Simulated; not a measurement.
# Sn6Gd2, PBE: a self-consistent calculation at fixed positions

Program: an electronic-structure code (development build), plane waves with its own PAW datasets. The cell matches entry 1523859 of the Crystallography Open Database, at 1.002 times its volume per atom.

## Input

Lengths are in Å, energies in eV and positions fractional. Keys for the starting density, mixing and convergence are left out.

```yaml
crystal:
  lattice:
    - [4.6729636, 0.0, 0.0]
    - [0.0, 4.6729636, 0.0]
    - [0.0, 0.0, 9.3459272]
  atoms:
    - { symbol: Sn, position: [0.0, 0.5, 0.25] }
    - { symbol: Sn, position: [0.0, 0.5, 0.75] }
    - { symbol: Sn, position: [0.5, 0.0, 0.25] }
    - { symbol: Sn, position: [0.5, 0.0, 0.75] }
    - { symbol: Sn, position: [0.5, 0.5, 0.0] }
    - { symbol: Sn, position: [0.5, 0.5, 0.5] }
    - { symbol: Gd, position: [0.0, 0.0, 0.0], spin: 7.0 }
    - { symbol: Gd, position: [0.0, 0.0, 0.5], spin: -7.0 }
kpoints:
  mp_grid: { grid: [4, 4, 2], shift: [0.5, 0.5, 0.0] }
magnetization:
  spin_polarized: true
scf:
  occupations: { method: fermi_dirac }
hamiltonian:
  pseudopotentials: { kind: paw }
  xc: pbe
basis:
  ecutwfc: 420
```

## Result

- Free energy: -54813.6857 eV per cell, -6851.7107 eV per atom (its zero depends on the PAW datasets)
- Energy extrapolated to zero smearing: -54813.6047 eV per cell
- Valence electrons: 120
- k-points at the start of the run: 6
- Spin: collinear
- Total spin moment of the cell: about 0.0 μB

Electrons near each atom are the smooth valence density's integral over a sphere (radii in Å: Sn 1.40, Gd 1.40). The spheres may overlap, only waves up to 11 Å⁻¹ are summed, and the values aren't ionic charges. The spin moments are the program's own, from other spheres that don't overlap.

| Atom | Electrons | Spin moment, μB |
|---|---|---|
| Sn 1 | 12.25 | 0.00 |
| Sn 2 | 12.25 | 0.00 |
| Sn 3 | 12.25 | 0.00 |
| Sn 4 | 12.25 | 0.00 |
| Sn 5 | 12.25 | -0.02 |
| Sn 6 | 12.25 | 0.02 |
| Gd 7 | 15.76 | 6.93 |
| Gd 8 | 15.76 | -6.93 |

Long-wave Fourier components of the smooth valence density, as its integral over the cell times exp(-iG·r), in electrons:

| h k l | d, Å | Re | Im |
|---|---|---|---|
| 0 0 2 | 4.673 | 6.00 | 0.00 |
| 0 1 0 | 4.673 | 6.00 | 0.00 |
| 1 0 0 | 4.673 | 6.00 | 0.00 |
| 0 1 2 | 3.304 | 4.75 | 0.00 |
| 0 1 -2 | 3.304 | 4.75 | 0.00 |
| 1 0 2 | 3.304 | 4.75 | 0.00 |
| 1 0 -2 | 3.304 | 4.75 | 0.00 |
| 1 1 0 | 3.304 | 4.76 | 0.00 |
| 1 -1 0 | 3.304 | 4.76 | 0.00 |
| 1 1 2 | 2.698 | 63.0 | 0.00 |
| 1 1 -2 | 2.698 | 63.0 | 0.00 |
| 1 -1 2 | 2.698 | 63.0 | 0.00 |
| 1 -1 -2 | 2.698 | 63.0 | 0.00 |
| 0 0 4 | 2.337 | 54.0 | 0.00 |

This state isn't known to be the ground state.
